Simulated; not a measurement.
# Zn6Er2Sb3, r2SCAN: a self-consistent calculation at fixed positions

Program: an electronic-structure code (development build), plane waves with its own PAW datasets. The cell is a known structure type with other elements put in, at an estimated volume. It was generated, and needn't be a real material.

## Input

Lengths are in Å, energies in eV and positions fractional. Keys for the starting density, mixing and convergence are left out.

```yaml
crystal:
  lattice:
    - [7.882782, 0.0, 0.0]
    - [-3.941391, 6.82669, 0.0]
    - [0.0, 0.0, 4.21262]
  atoms:
    - { symbol: Zn, position: [0.1897, 0.0, 0.0] }
    - { symbol: Zn, position: [0.8103, 0.8103, 0.0] }
    - { symbol: Zn, position: [0.0, 0.1897, 0.0] }
    - { symbol: Er, position: [0.3333, 0.6667, 0.0] }
    - { symbol: Er, position: [0.6667, 0.3333, 0.0] }
    - { symbol: Sb, position: [0.3827, 0.0, 0.5] }
    - { symbol: Sb, position: [0.6173, 0.6173, 0.5] }
    - { symbol: Sb, position: [0.0, 0.3827, 0.5] }
    - { symbol: Zn, position: [0.7112, 0.0, 0.5] }
    - { symbol: Zn, position: [0.2888, 0.2888, 0.5] }
    - { symbol: Zn, position: [0.0, 0.7112, 0.5] }
kpoints:
  mp_grid: { grid: [3, 3, 4], shift: [0.0, 0.0, 0.5] }
magnetization:
  spin_polarized: false
scf:
  occupations: { method: fermi_dirac }
  lower_state_search: standard
hamiltonian:
  pseudopotentials: { kind: paw }
  xc: r2scan
basis:
  ecutwfc: 500
```

## Result

- Free energy: -63647.9854 eV per cell, -5786.1805 eV per atom (its zero depends on the PAW datasets)
- Energy extrapolated to zero smearing: -63647.5887 eV per cell
- Valence electrons: 161
- k-points at the start of the run: 18 (the crystal's symmetry wasn't imposed)
- Spin: not polarised

Electrons near each atom are the smooth valence density's integral over a sphere (radii in Å: Zn 1.40, Er 1.40, Sb 1.40). The spheres may overlap, only waves up to 11 Å⁻¹ are summed, and the values aren't ionic charges.

| Atom | Electrons |
|---|---|
| Zn 1 | 11.41 |
| Zn 2 | 11.41 |
| Zn 3 | 11.41 |
| Er 4 | 19.97 |
| Er 5 | 19.97 |
| Sb 6 | 13.42 |
| Sb 7 | 13.42 |
| Sb 8 | 13.42 |
| Zn 9 | 11.26 |
| Zn 10 | 11.26 |
| Zn 11 | 11.26 |

Long-wave Fourier components of the smooth valence density, as its integral over the cell times exp(-iG·r), in electrons:

| h k l | d, Å | Re | Im |
|---|---|---|---|
| 0 1 0 | 6.827 | -1.32 | 0.00 |
| 1 0 0 | 6.827 | -1.32 | 0.00 |
| 1 -1 0 | 6.827 | -1.34 | 0.00 |
| 0 0 1 | 4.213 | 1.13 | 0.00 |
| 1 1 0 | 3.941 | 5.86 | -13.3 |
| 1 -2 0 | 3.941 | 5.86 | -13.3 |
| 2 -1 0 | 3.941 | 5.86 | 13.3 |
| 0 1 1 | 3.585 | 0.20 | 0.00 |
| 0 1 -1 | 3.585 | 0.19 | 0.00 |
| 1 0 1 | 3.585 | 0.20 | 0.00 |
| 1 0 -1 | 3.585 | 0.19 | 0.00 |
| 1 -1 1 | 3.585 | 0.18 | 0.00 |
| 1 -1 -1 | 3.585 | 0.18 | 0.00 |
| 0 2 0 | 3.413 | -14.9 | 0.00 |

This state isn't known to be the ground state.
